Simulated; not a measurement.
# Ga2O6Ni2, a composed functional: a self-consistent calculation at fixed positions

Program: an electronic-structure code (development build), plane waves with its own PAW datasets. The cell is a known structure type with other elements put in, at an estimated volume. It was generated, and needn't be a real material.

## Input

Lengths are in Å, energies in eV and positions fractional. Keys for the starting density, mixing and convergence are left out.

```yaml
crystal:
  lattice:
    - [2.42536479, 4.20085116, 0.0]
    - [-2.42536479, 4.20085116, 0.0]
    - [0.0, -2.80056711, 5.06322647]
  atoms:
    - { symbol: Ga, position: [0.25, 0.25, 0.75] }
    - { symbol: Ga, position: [0.75, 0.75, 0.25] }
    - { symbol: O, position: [0.95, 0.25, 0.75] }
    - { symbol: O, position: [0.55, 0.95, 0.75] }
    - { symbol: O, position: [0.25, 0.55, 0.75] }
    - { symbol: O, position: [0.05, 0.75, 0.25] }
    - { symbol: O, position: [0.45, 0.05, 0.25] }
    - { symbol: O, position: [0.75, 0.45, 0.25] }
    - { symbol: Ni, position: [0.0, 0.0, 0.0] }
    - { symbol: Ni, position: [0.5, 0.5, 0.5] }
kpoints:
  mp_grid: { grid: [5, 5, 4], shift: [0.5, 0.5, 0.0] }
magnetization:
  spin_polarized: false
scf:
  occupations: { method: fermi_dirac, width: 0.0426 }
  lower_state_search: "off"
hamiltonian:
  pseudopotentials: { kind: paw }
  xc: { exchange: r2scan, correlation: pbe }
basis:
  ecutwfc: 500
```

## Result

- Free energy: -22660.8831 eV per cell, -2266.0883 eV per atom (its zero depends on the PAW datasets)
- Energy extrapolated to zero smearing: -22660.8631 eV per cell
- Valence electrons: 98
- k-points at the start of the run: 33
- Spin: not polarised

Electrons near each atom are the smooth valence density's integral over a sphere (radii in Å: Ga 1.40, O 0.95, Ni 1.38). The spheres may overlap, only waves up to 11 Å⁻¹ are summed, and the values aren't ionic charges.

| Atom | Electrons |
|---|---|
| Ga 1 | 17.72 |
| Ga 2 | 17.72 |
| O 3 | 6.03 |
| O 4 | 6.02 |
| O 5 | 6.03 |
| O 6 | 6.03 |
| O 7 | 6.02 |
| O 8 | 6.03 |
| Ni 9 | 17.36 |
| Ni 10 | 17.36 |

Long-wave Fourier components of the smooth valence density, as its integral over the cell times exp(-iG·r), in electrons:

| h k l | d, Å | Re | Im |
|---|---|---|---|
| 1 0 -1 | 3.676 | 5.56 | 0.00 |
| 1 1 0 | 3.676 | 5.57 | 0.00 |
| 0 1 -1 | 3.676 | 5.56 | 0.00 |
| 1 0 1 | 2.817 | 46.6 | 0.00 |
| 0 1 1 | 2.817 | 46.6 | 0.00 |
| 1 1 -2 | 2.817 | 46.6 | 0.00 |
| 0 0 2 | 2.532 | -15.8 | 0.00 |
| 1 2 -1 | 2.425 | 28.8 | 0.00 |
| 2 1 -1 | 2.425 | 28.8 | 0.00 |
| 1 -1 0 | 2.425 | 28.8 | 0.00 |
| 2 1 0 | 2.187 | 17.1 | 0.00 |
| 2 1 -2 | 2.187 | -17.1 | 0.00 |
| 1 2 0 | 2.187 | -17.1 | 0.00 |
| 1 2 -2 | 2.187 | 17.1 | 0.00 |

This state isn't known to be the ground state.
